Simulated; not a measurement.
# Hg8O4Cl4, RPBE: a self-consistent calculation at fixed positions

Program: an electronic-structure code (development build), plane waves with its own PAW datasets. The cell matches entry 9012342 of the Crystallography Open Database, at 0.992 times its volume per atom.

## Input

Lengths are in Å, energies in eV and positions fractional. Keys for the starting density, mixing and convergence are left out.

```yaml
crystal:
  lattice:
    - [5.96065475, 2.94417348, 0.0]
    - [5.96065475, -2.94417348, 0.0]
    - [2.5372552, 0.0, -9.09356651]
  atoms:
    - { symbol: Hg, position: [0.5, 0.0, 0.0] }
    - { symbol: Hg, position: [0.0, 0.5, 0.5] }
    - { symbol: Hg, position: [0.5908, 0.4092, 0.75] }
    - { symbol: Hg, position: [0.4092, 0.5908, 0.25] }
    - { symbol: Hg, position: [0.1455, 0.7569, 0.8964] }
    - { symbol: Hg, position: [0.2431, 0.8545, 0.6036] }
    - { symbol: Hg, position: [0.8545, 0.2431, 0.1036] }
    - { symbol: Hg, position: [0.7569, 0.1455, 0.3964] }
    - { symbol: O, position: [0.255, 0.9036, 0.0609] }
    - { symbol: O, position: [0.0964, 0.745, 0.4391] }
    - { symbol: O, position: [0.745, 0.0964, 0.9391] }
    - { symbol: O, position: [0.9036, 0.255, 0.5609] }
    - { symbol: Cl, position: [0.4875, 0.9009, 0.3553] }
    - { symbol: Cl, position: [0.0991, 0.5125, 0.1447] }
    - { symbol: Cl, position: [0.5125, 0.0991, 0.6447] }
    - { symbol: Cl, position: [0.9009, 0.4875, 0.8553] }
kpoints:
  mp_grid: { grid: [4, 4, 2], shift: [0.0, 0.0, 0.5] }
magnetization:
  spin_polarized: false
scf:
  occupations: { method: gaussian, width: 0.0401 }
  lower_state_search: "off"
hamiltonian:
  pseudopotentials: { kind: paw }
  xc: rpbe
basis:
  ecutwfc: 420
```

## Result

- Free energy: -117229.8019 eV per cell, -7326.8626 eV per atom (its zero depends on the PAW datasets)
- Energy extrapolated to zero smearing: -117229.8019 eV per cell
- Valence electrons: 212
- k-points at the start of the run: 10
- Spin: not polarised

Electrons near each atom are the smooth valence density's integral over a sphere (radii in Å: Hg 1.40, O 0.95, Cl 1.28). The spheres may overlap, only waves up to 11 Å⁻¹ are summed, and the values aren't ionic charges.

| Atom | Electrons |
|---|---|
| Hg 1 | 18.72 |
| Hg 2 | 18.72 |
| Hg 3 | 18.61 |
| Hg 4 | 18.61 |
| Hg 5 | 18.59 |
| Hg 6 | 18.59 |
| Hg 7 | 18.59 |
| Hg 8 | 18.59 |
| O 9 | 5.62 |
| O 10 | 5.62 |
| O 11 | 5.62 |
| O 12 | 5.62 |
| Cl 13 | 6.22 |
| Cl 14 | 6.22 |
| Cl 15 | 6.22 |
| Cl 16 | 6.22 |

Long-wave Fourier components of the smooth valence density, as its integral over the cell times exp(-iG·r), in electrons:

| h k l | d, Å | Re | Im |
|---|---|---|---|
| 1 1 0 | 5.741 | 50.8 | 0.00 |
| 0 1 0 | 5.240 | 0.12 | 0.00 |
| 1 0 0 | 5.240 | 0.12 | 0.00 |
| 0 1 1 | 4.802 | 8.36 | 0.00 |
| 1 0 1 | 4.802 | -8.36 | 0.00 |
| 0 0 2 | 4.547 | 26.8 | 0.00 |
| 0 1 -1 | 4.317 | 19.9 | 0.00 |
| 1 0 -1 | 4.317 | -19.9 | 0.00 |
| 1 1 2 | 4.148 | -69.9 | 0.00 |
| 0 1 2 | 3.664 | 22.1 | 0.00 |
| 1 0 2 | 3.664 | 22.1 | 0.00 |
| 1 2 1 | 3.266 | -52.3 | 0.00 |
| 2 1 1 | 3.266 | 52.3 | 0.00 |
| 0 1 -2 | 3.243 | 44.5 | 0.00 |

This state isn't known to be the ground state.
